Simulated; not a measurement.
# Nb2S2C, a composed functional: a self-consistent calculation at fixed positions

Program: an electronic-structure code (development build), plane waves with its own PAW datasets. The cell is strained, with displaced atoms. It was generated, and needn't be a real material.

## Input

Lengths are in Å, energies in eV and positions fractional. Keys for the starting density, mixing and convergence are left out.

```yaml
crystal:
  lattice:
    - [1.712386, 2.95011, 0.021158]
    - [-1.680582, 2.931747, -0.000816]
    - [0.046368, -1.930169, 8.709921]
  atoms:
    - { symbol: Nb, position: [0.312546, 0.463793, 0.128557], spin: 1.0 }
    - { symbol: Nb, position: [0.597051, 0.650846, 0.919684], spin: 1.0 }
    - { symbol: S, position: [0.180516, 0.305153, 0.703175] }
    - { symbol: S, position: [0.748222, 0.812019, 0.311375] }
    - { symbol: C, position: [0.954778, 0.989049, 0.016794] }
kpoints:
  mp_grid: { grid: [4, 4, 1], shift: [0, 0, 0] }
magnetization:
  spin_polarized: true
scf:
  occupations: { method: fermi_dirac, width: 0.0586 }
hamiltonian:
  pseudopotentials: { kind: paw }
  xc:
    exchange: hjs_pbesol
    correlation: pbesol
    exx: { coeff: 0.297, omega: 0.259 }
basis:
  ecutwfc: 420
```

## Result

The hybrid ran on the mesh above. Its free energy and density were then corrected to a 6×6×2 mesh, by adding the change that a PBEsol run showed between the two meshes.

- Free energy: -11066.3268 eV per cell, -2213.2654 eV per atom (its zero depends on the PAW datasets)
- Valence electrons: 42
- k-points at the start of the run: 10
- Spin: collinear
- Total spin moment of the cell: about 0.1 μB

Electrons near each atom are the smooth valence density's integral over a sphere (radii in Å: Nb 1.40, S 1.32, C 1.06). The spheres may overlap, only waves up to 11 Å⁻¹ are summed, and the values aren't ionic charges. The spin moments are the program's own, from other spheres that don't overlap.

| Atom | Electrons | Spin moment, μB |
|---|---|---|
| Nb 1 | 11.96 | 0.00 |
| Nb 2 | 11.77 | -0.01 |
| S 3 | 5.11 | 0.08 |
| S 4 | 5.36 | 0.00 |
| C 5 | 4.31 | 0.00 |

Long-wave Fourier components of the smooth valence density, as its integral over the cell times exp(-iG·r), in electrons:

| h k l | d, Å | Re | Im |
|---|---|---|---|
| 0 0 1 | 8.716 | 18.6 | -3.06 |
| 0 0 2 | 4.358 | 1.38 | -1.52 |
| 1 0 0 | 2.939 | -4.59 | -1.38 |
| 1 1 -1 | 2.920 | -4.34 | 0.47 |
| 0 0 3 | 2.905 | 1.82 | 0.88 |
| 0 1 0 | 2.905 | -7.72 | 4.00 |
| 1 1 0 | 2.873 | -1.29 | 1.44 |
| 1 0 -1 | 2.871 | -2.65 | -0.52 |
| 0 1 -1 | 2.859 | -6.11 | 2.69 |
| 1 0 1 | 2.706 | -5.75 | -0.54 |
| 1 1 -2 | 2.675 | -5.18 | -1.49 |
| 0 1 1 | 2.662 | -4.49 | 4.12 |
| 1 1 1 | 2.571 | 11.2 | -1.47 |
| 0 1 -2 | 2.561 | 7.49 | -0.26 |

This state isn't known to be the ground state.
